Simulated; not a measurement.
# GdPd2Al2Be, PBE: a self-consistent calculation at fixed positions

Program: an electronic-structure code (development build), plane waves with its own PAW datasets. The cell is a crystal's, with a point defect. It was generated, and needn't be a real material.

## Input

Lengths are in Å, energies in eV and positions fractional. Keys for the starting density, mixing and convergence are left out.

```yaml
crystal:
  lattice:
    - [5.512185, 0.05449, -0.029679]
    - [-2.708903, 4.652742, 0.051513]
    - [-0.023084, 0.032937, 4.149612]
  atoms:
    - { symbol: Gd, position: [0.01259, 0.016665, 0.004445] }
    - { symbol: Pd, position: [0.3375, 0.655862, 0.002039] }
    - { symbol: Pd, position: [0.658245, 0.338422, 0.00207] }
    - { symbol: Al, position: [0.493967, 0.009437, 0.484228] }
    - { symbol: Be, position: [0.497489, 0.486858, 0.47955] }
    - { symbol: Al, position: [0.994844, 0.500797, 0.507537] }
kpoints:
  mp_grid: { grid: [4, 4, 4], shift: [0.5, 0.0, 0.5] }
magnetization:
  spin_polarized: false
scf:
  occupations: { method: fermi_dirac }
  lower_state_search: "off"
hamiltonian:
  pseudopotentials: { kind: paw }
  xc: pbe
basis:
  ecutwfc: 420
```

## Result

- Free energy: -24442.6433 eV per cell, -4073.7739 eV per atom (its zero depends on the PAW datasets)
- Energy extrapolated to zero smearing: -24442.1794 eV per cell
- Valence electrons: 62
- k-points at the start of the run: 32
- Spin: not polarised

Electrons near each atom are the smooth valence density's integral over a sphere (radii in Å: Gd 1.40, Pd 1.40, Al 1.40, Be 1.31). The spheres may overlap, only waves up to 11 Å⁻¹ are summed, and the values aren't ionic charges.

| Atom | Electrons |
|---|---|
| Gd 1 | 15.79 |
| Pd 2 | 17.37 |
| Pd 3 | 17.42 |
| Al 4 | 2.23 |
| Be 5 | 1.73 |
| Al 6 | 2.18 |

Long-wave Fourier components of the smooth valence density, as its integral over the cell times exp(-iG·r), in electrons:

| h k l | d, Å | Re | Im |
|---|---|---|---|
| 1 0 0 | 4.791 | -3.26 | -1.38 |
| 1 -1 0 | 4.708 | -0.51 | 0.11 |
| 0 1 0 | 4.679 | -3.53 | -1.95 |
| 0 0 1 | 4.149 | 38.0 | -0.95 |
| 1 -1 -1 | 3.140 | 1.37 | 0.69 |
| 1 0 -1 | 3.139 | -1.35 | -1.07 |
| 1 0 1 | 3.134 | -1.41 | -0.97 |
| 0 1 1 | 3.129 | -1.68 | -1.41 |
| 1 -1 1 | 3.086 | 1.28 | 0.24 |
| 0 1 -1 | 3.080 | -1.58 | -1.13 |
| 2 -1 0 | 2.756 | 30.7 | -0.28 |
| 1 1 0 | 2.738 | 30.8 | -1.04 |
| 1 -2 0 | 2.692 | 30.0 | 0.77 |
| 2 0 0 | 2.396 | 0.54 | -1.53 |

This state isn't known to be the ground state.
